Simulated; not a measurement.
# Pt2Ni6, a composed functional +U: a self-consistent calculation at fixed positions

Program: an electronic-structure code (development build), plane waves with its own PAW datasets. The cell is a known structure type with other elements put in, at an estimated volume. It was generated, and needn't be a real material.

## Input

Lengths are in Å, energies in eV and positions fractional. Keys for the starting density, mixing and convergence are left out.

```yaml
crystal:
  lattice:
    - [-2.85402933, 2.85402933, 3.15786167]
    - [2.85402933, -2.85402933, 3.15786167]
    - [2.85402933, 2.85402933, -3.15786167]
  atoms:
    - { symbol: Pt, position: [0.75, 0.25, 0.5] }
    - { symbol: Pt, position: [0.25, 0.75, 0.5] }
    - { symbol: Ni, position: [0.7511, 0.7511, 0.0] }
    - { symbol: Ni, position: [0.2489, 0.2489, 0.0] }
    - { symbol: Ni, position: [0.7507, 0.7507, 0.5014] }
    - { symbol: Ni, position: [0.7507, 0.2493, 0.0] }
    - { symbol: Ni, position: [0.2493, 0.2493, 0.4986] }
    - { symbol: Ni, position: [0.2493, 0.7507, 0.0] }
kpoints:
  mp_grid: { grid: [4, 4, 5], shift: [0.5, 0.5, 0.0] }
magnetization:
  spin_polarized: false
scf:
  occupations: { method: fermi_dirac }
  lower_state_search: "off"
hamiltonian:
  pseudopotentials: { kind: paw }
  xc: { exchange: { pbe: 0.59, rpw86: 0.41 }, correlation: vwn5 }
  hubbard:
    projectors: all-electron-ortho-atomic
    sites: [{ species: Ni, l: d, u: 4.74, j: 0.95 }]
basis:
  ecutwfc: 420
```

## Result

- Free energy: -60573.8720 eV per cell, -7571.7340 eV per atom (its zero depends on the PAW datasets)
- Energy extrapolated to zero smearing: -60573.6704 eV per cell
- Valence electrons: 144
- k-points at the start of the run: 26
- Spin: not polarised

Electrons near each atom are the smooth valence density's integral over a sphere (radii in Å: Pt 1.40, Ni 1.38). The spheres may overlap, only waves up to 11 Å⁻¹ are summed, and the values aren't ionic charges.

| Atom | Electrons |
|---|---|
| Pt 1 | 17.10 |
| Pt 2 | 17.10 |
| Ni 3 | 17.64 |
| Ni 4 | 17.64 |
| Ni 5 | 17.75 |
| Ni 6 | 17.75 |
| Ni 7 | 17.75 |
| Ni 8 | 17.75 |

Eigenvalues of the Hubbard occupation matrices (for one spin):

- Ni 3 3d: 0.86 0.88 0.91 0.91 0.95
- Ni 4 3d: 0.86 0.88 0.91 0.91 0.95
- Ni 5 3d: 0.79 0.87 0.90 0.95 0.97
- Ni 6 3d: 0.78 0.87 0.90 0.95 0.97
- Ni 7 3d: 0.79 0.87 0.90 0.95 0.97
- Ni 8 3d: 0.78 0.87 0.90 0.95 0.97

Long-wave Fourier components of the smooth valence density, as its integral over the cell times exp(-iG·r), in electrons:

| h k l | d, Å | Re | Im |
|---|---|---|---|
| 0 1 0 | 4.235 | 0.49 | 0.00 |
| 0 1 -1 | 4.235 | 0.49 | 0.00 |
| 1 0 0 | 4.235 | 0.49 | 0.00 |
| 1 0 -1 | 4.235 | 0.49 | 0.00 |
| 0 0 1 | 4.036 | 3.78 | 0.00 |
| 1 -1 0 | 4.036 | 3.78 | 0.00 |
| 1 1 -1 | 3.158 | 5.29 | 0.00 |
| 1 -1 1 | 2.854 | -6.01 | 0.00 |
| 1 -1 -1 | 2.854 | -6.01 | 0.00 |
| 0 2 -1 | 2.487 | -6.99 | 0.00 |
| 1 1 0 | 2.487 | -7.00 | 0.00 |
| 1 1 -2 | 2.487 | -6.99 | 0.00 |
| 2 0 -1 | 2.487 | -6.99 | 0.00 |
| 0 1 1 | 2.367 | -0.04 | 0.00 |

This state isn't known to be the ground state.
